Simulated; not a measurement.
# Ir2BGaZn, PBE: a self-consistent calculation at fixed positions

Program: an electronic-structure code (development build), plane waves with its own PAW datasets. The cell is a crystal's, with a point defect. It was generated, and needn't be a real material.

## Input

Lengths are in Å, energies in eV and positions fractional. Keys for the starting density, mixing and convergence are left out.

```yaml
crystal:
  lattice:
    - [-0.015489, 3.23221, -0.011804]
    - [3.219384, -0.015489, 0.02415]
    - [1.550516, 1.633499, -6.690496]
  atoms:
    - { symbol: Ir, position: [0.375102, 0.384063, 0.252642] }
    - { symbol: Ir, position: [0.644689, 0.60097, 0.744718] }
    - { symbol: B, position: [0.74348, 0.247395, 0.496304] }
    - { symbol: Ga, position: [0.246104, 0.741698, 0.514938] }
    - { symbol: Zn, position: [0.980148, 0.025774, 0.012727] }
kpoints:
  mp_grid: { grid: [6, 6, 3], shift: [0.5, 0.5, 0.5] }
magnetization:
  spin_polarized: false
scf:
  occupations: { method: fermi_dirac }
  lower_state_search: "off"
hamiltonian:
  pseudopotentials: { kind: paw }
  xc: pbe
basis:
  ecutwfc: 420
```

## Result

- Free energy: -31127.7512 eV per cell, -6225.5502 eV per atom (its zero depends on the PAW datasets)
- Energy extrapolated to zero smearing: -31127.7380 eV per cell
- Valence electrons: 62
- k-points at the start of the run: 54
- Spin: not polarised

Electrons near each atom are the smooth valence density's integral over a sphere (radii in Å: Ir 1.40, B 1.15, Ga 1.40, Zn 1.40). The spheres may overlap, only waves up to 11 Å⁻¹ are summed, and the values aren't ionic charges.

| Atom | Electrons |
|---|---|
| Ir 1 | 16.03 |
| Ir 2 | 16.17 |
| B 3 | 2.94 |
| Ga 4 | 13.50 |
| Zn 5 | 11.25 |

Long-wave Fourier components of the smooth valence density, as its integral over the cell times exp(-iG·r), in electrons:

| h k l | d, Å | Re | Im |
|---|---|---|---|
| 0 0 1 | 6.696 | -4.20 | 0.17 |
| 0 0 2 | 3.348 | -2.16 | -3.54 |
| 1 0 1 | 3.147 | -5.81 | 9.10 |
| 0 1 0 | 3.141 | -8.03 | 5.75 |
| 1 0 0 | 3.137 | -4.94 | -5.96 |
| 0 1 1 | 3.119 | -4.61 | -10.7 |
| 0 1 -1 | 2.630 | 20.2 | -7.45 |
| 1 0 2 | 2.627 | 18.4 | -8.06 |
| 1 0 -1 | 2.609 | 19.7 | 7.91 |
| 0 1 2 | 2.592 | 22.2 | 5.66 |
| 1 -1 0 | 2.292 | 12.3 | 0.65 |
| 1 1 1 | 2.270 | 12.7 | -0.85 |
| 0 0 3 | 2.232 | 0.26 | 0.40 |
| 1 -1 1 | 2.179 | 16.4 | 0.36 |

This state isn't known to be the ground state.
